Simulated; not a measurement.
# Bi4Ti2O8, PBEsol: a self-consistent calculation at fixed positions

Program: an electronic-structure code (development build), plane waves with its own PAW datasets. The cell is a known structure type with other elements put in, at an estimated volume. It was generated, and needn't be a real material.

## Input

Lengths are in Å, energies in eV and positions fractional. Keys for the starting density, mixing and convergence are left out.

```yaml
crystal:
  lattice:
    - [0.0, 0.0, 5.97429397]
    - [4.35914202, -4.35914202, 2.98714648]
    - [4.35914202, 4.35914202, -2.98714648]
  atoms:
    - { symbol: Bi, position: [0.3222, 0.8556, 0.5] }
    - { symbol: Bi, position: [0.1778, 0.5, 0.8556] }
    - { symbol: Bi, position: [0.6778, 0.1444, 0.5] }
    - { symbol: Bi, position: [0.8222, 0.5, 0.1444] }
    - { symbol: Ti, position: [0.1699, 0.0, 0.0] }
    - { symbol: Ti, position: [0.6699, 0.0, 0.0] }
    - { symbol: O, position: [0.248, 0.112, 0.308] }
    - { symbol: O, position: [0.36, 0.692, 0.112] }
    - { symbol: O, position: [0.052, 0.888, 0.692] }
    - { symbol: O, position: [0.94, 0.308, 0.888] }
    - { symbol: O, position: [0.748, 0.692, 0.888] }
    - { symbol: O, position: [0.86, 0.888, 0.308] }
    - { symbol: O, position: [0.552, 0.308, 0.112] }
    - { symbol: O, position: [0.44, 0.112, 0.692] }
kpoints:
  mp_grid: { grid: [4, 3, 3], shift: [0.5, 0.5, 0.5] }
magnetization:
  spin_polarized: false
scf:
  occupations: { method: fermi_dirac }
  lower_state_search: "off"
hamiltonian:
  pseudopotentials: { kind: paw }
  xc: pbesol
basis:
  ecutwfc: 420
```

## Result

- Free energy: -58401.5515 eV per cell, -4171.5394 eV per atom (its zero depends on the PAW datasets)
- Energy extrapolated to zero smearing: -58401.4526 eV per cell
- Valence electrons: 132
- k-points at the start of the run: 12
- Spin: not polarised

Electrons near each atom are the smooth valence density's integral over a sphere (radii in Å: Bi 1.40, Ti 1.40, O 0.95). The spheres may overlap, only waves up to 11 Å⁻¹ are summed, and the values aren't ionic charges.

| Atom | Electrons |
|---|---|
| Bi 1 | 12.74 |
| Bi 2 | 12.74 |
| Bi 3 | 12.74 |
| Bi 4 | 12.74 |
| Ti 5 | 11.33 |
| Ti 6 | 11.33 |
| O 7 | 5.64 |
| O 8 | 5.64 |
| O 9 | 5.64 |
| O 10 | 5.64 |
| O 11 | 5.64 |
| O 12 | 5.64 |
| O 13 | 5.64 |
| O 14 | 5.64 |

Long-wave Fourier components of the smooth valence density, as its integral over the cell times exp(-iG·r), in electrons:

| h k l | d, Å | Re | Im |
|---|---|---|---|
| 0 0 1 | 6.165 | 20.3 | 0.00 |
| 0 1 0 | 6.165 | 20.3 | 0.00 |
| 0 1 1 | 4.359 | -19.2 | 0.00 |
| 0 1 -1 | 4.359 | -19.2 | 0.00 |
| 1 1 -2 | 3.265 | 17.1 | 9.76 |
| 1 0 1 | 3.265 | 17.1 | 9.76 |
| 1 0 -2 | 3.265 | -17.1 | -9.76 |
| 1 1 1 | 3.265 | -17.1 | -9.76 |
| 1 2 0 | 3.265 | 17.1 | 9.76 |
| 1 2 -1 | 3.265 | -17.1 | -9.76 |
| 1 -1 0 | 3.265 | -17.1 | -9.76 |
| 1 -1 -1 | 3.265 | 17.1 | 9.76 |
| 0 0 2 | 3.082 | 16.3 | 0.00 |
| 0 2 0 | 3.082 | 16.3 | 0.00 |

This state isn't known to be the ground state.
